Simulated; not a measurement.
# Rh8Sb2K6, r2SCAN: a self-consistent calculation at fixed positions

Program: an electronic-structure code (development build), plane waves with its own PAW datasets. The cell is a known structure type with other elements put in, at an estimated volume. It was generated, and needn't be a real material.

## Input

Lengths are in Å, energies in eV and positions fractional. Keys for the starting density, mixing and convergence are left out.

```yaml
crystal:
  lattice:
    - [5.33429, 3.079754, 4.25055]
    - [-5.33429, 3.079754, 4.25055]
    - [0.0, -6.159508, 4.25055]
  atoms:
    - { symbol: Rh, position: [0.8181, 0.8181, 0.8181] }
    - { symbol: Rh, position: [0.3181, 0.3181, 0.3181] }
    - { symbol: Sb, position: [0.0, 0.0, 0.0] }
    - { symbol: Sb, position: [0.5, 0.5, 0.5] }
    - { symbol: K, position: [0.4689, 0.5214, 0.9992] }
    - { symbol: K, position: [0.9992, 0.4689, 0.5214] }
    - { symbol: K, position: [0.5214, 0.9992, 0.4689] }
    - { symbol: K, position: [0.4992, 0.0214, 0.9689] }
    - { symbol: K, position: [0.0214, 0.9689, 0.4992] }
    - { symbol: K, position: [0.9689, 0.4992, 0.0214] }
    - { symbol: Rh, position: [0.1932, 0.8238, 0.1639] }
    - { symbol: Rh, position: [0.1639, 0.1932, 0.8238] }
    - { symbol: Rh, position: [0.8238, 0.1639, 0.1932] }
    - { symbol: Rh, position: [0.6639, 0.3238, 0.6932] }
    - { symbol: Rh, position: [0.3238, 0.6932, 0.6639] }
    - { symbol: Rh, position: [0.6932, 0.6639, 0.3238] }
kpoints:
  mp_grid: { grid: [3, 3, 3], shift: [0.5, 0.5, 0.5] }
magnetization:
  spin_polarized: false
scf:
  occupations: { method: fermi_dirac }
  lower_state_search: "off"
hamiltonian:
  pseudopotentials: { kind: paw }
  xc: r2scan
basis:
  ecutwfc: 500
```

## Result

- Free energy: -73560.5810 eV per cell, -4597.5363 eV per atom (its zero depends on the PAW datasets)
- Energy extrapolated to zero smearing: -73560.4015 eV per cell
- Valence electrons: 220
- k-points at the start of the run: 6
- Spin: not polarised

Electrons near each atom are the smooth valence density's integral over a sphere (radii in Å: Rh 1.40, Sb 1.40, K 1.40). The spheres may overlap, only waves up to 11 Å⁻¹ are summed, and the values aren't ionic charges.

| Atom | Electrons |
|---|---|
| Rh 1 | 16.21 |
| Rh 2 | 16.21 |
| Sb 3 | 13.86 |
| Sb 4 | 13.86 |
| K 5 | 7.92 |
| K 6 | 7.92 |
| K 7 | 7.92 |
| K 8 | 7.92 |
| K 9 | 7.92 |
| K 10 | 7.92 |
| Rh 11 | 16.23 |
| Rh 12 | 16.23 |
| Rh 13 | 16.23 |
| Rh 14 | 16.23 |
| Rh 15 | 16.23 |
| Rh 16 | 16.23 |

Long-wave Fourier components of the smooth valence density, as its integral over the cell times exp(-iG·r), in electrons:

| h k l | d, Å | Re | Im |
|---|---|---|---|
| 0 1 -1 | 5.334 | 32.6 | 0.00 |
| 1 0 -1 | 5.334 | 32.6 | 0.00 |
| 1 -1 0 | 5.334 | 32.6 | 0.00 |
| 0 1 1 | 5.248 | 31.6 | -1.77 |
| 1 0 1 | 5.248 | 31.6 | -1.77 |
| 1 1 0 | 5.248 | 31.6 | -1.77 |
| 0 0 2 | 3.741 | -6.86 | 1.95 |
| 0 2 0 | 3.741 | -6.86 | 1.95 |
| 2 0 0 | 3.741 | -6.86 | 1.95 |
| 0 1 -2 | 3.368 | -6.59 | 2.14 |
| 0 2 -1 | 3.368 | 6.59 | 2.14 |
| 1 0 -2 | 3.368 | 6.59 | -2.14 |
| 1 -2 0 | 3.368 | -6.59 | 2.14 |
| 2 0 -1 | 3.368 | -6.59 | -2.14 |

This state isn't known to be the ground state.
